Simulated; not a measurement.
# GaMn3N, a composed functional: a self-consistent calculation at fixed positions

Program: an electronic-structure code (development build), plane waves with its own PAW datasets. The cell matches entry 1009074 of the Crystallography Open Database, at 0.975 times its volume per atom.

## Input

Lengths are in Å, energies in eV and positions fractional. Keys for the starting density, mixing and convergence are left out.

```yaml
crystal:
  lattice:
    - [3.864711, 0.0, 0.0]
    - [0.0, 3.864711, 0.0]
    - [0.0, 0.0, 3.864711]
  atoms:
    - { symbol: Ga, position: [0.0, 0.0, 0.0] }
    - { symbol: Mn, position: [0.0, 0.5, 0.5] }
    - { symbol: Mn, position: [0.5, 0.0, 0.5] }
    - { symbol: Mn, position: [0.5, 0.5, 0.0] }
    - { symbol: "N", position: [0.5, 0.5, 0.5] }
kpoints:
  mp_grid: { grid: [5, 5, 5], shift: [0.0, 0.0, 0.0] }
magnetization:
  spin_polarized: false
scf:
  occupations: { method: gaussian, width: 0.1242 }
  lower_state_search: "off"
hamiltonian:
  pseudopotentials: { kind: paw }
  xc: { exchange: r2scan, correlation: pbe }
basis:
  ecutwfc: 500
```

## Result

- Free energy: -15884.3235 eV per cell, -3176.8647 eV per atom (its zero depends on the PAW datasets)
- Energy extrapolated to zero smearing: -15884.2881 eV per cell
- Valence electrons: 63
- k-points at the start of the run: 10
- Spin: not polarised

Electrons near each atom are the smooth valence density's integral over a sphere (radii in Å: Ga 1.40, Mn 1.40, N 1.02). The spheres may overlap, only waves up to 11 Å⁻¹ are summed, and the values aren't ionic charges.

| Atom | Electrons |
|---|---|
| Ga 1 | 12.21 |
| Mn 2 | 15.09 |
| Mn 3 | 15.09 |
| Mn 4 | 15.09 |
| N 5 | 5.27 |

Long-wave Fourier components of the smooth valence density, as its integral over the cell times exp(-iG·r), in electrons:

| h k l | d, Å | Re | Im |
|---|---|---|---|
| 0 0 1 | 3.865 | -5.47 | 0.00 |
| 0 1 0 | 3.865 | -5.47 | 0.00 |
| 1 0 0 | 3.865 | -5.47 | 0.00 |
| 0 1 1 | 2.733 | 1.85 | 0.00 |
| 0 1 -1 | 2.733 | 1.85 | 0.00 |
| 1 0 1 | 2.733 | 1.85 | 0.00 |
| 1 0 -1 | 2.733 | 1.85 | 0.00 |
| 1 1 0 | 2.733 | 1.85 | 0.00 |
| 1 -1 0 | 2.733 | 1.85 | 0.00 |
| 1 1 1 | 2.231 | 29.9 | 0.00 |
| 1 1 -1 | 2.231 | 29.9 | 0.00 |
| 1 -1 1 | 2.231 | 29.9 | 0.00 |
| 1 -1 -1 | 2.231 | 29.9 | 0.00 |
| 0 0 2 | 1.932 | 30.3 | 0.00 |

This state isn't known to be the ground state.
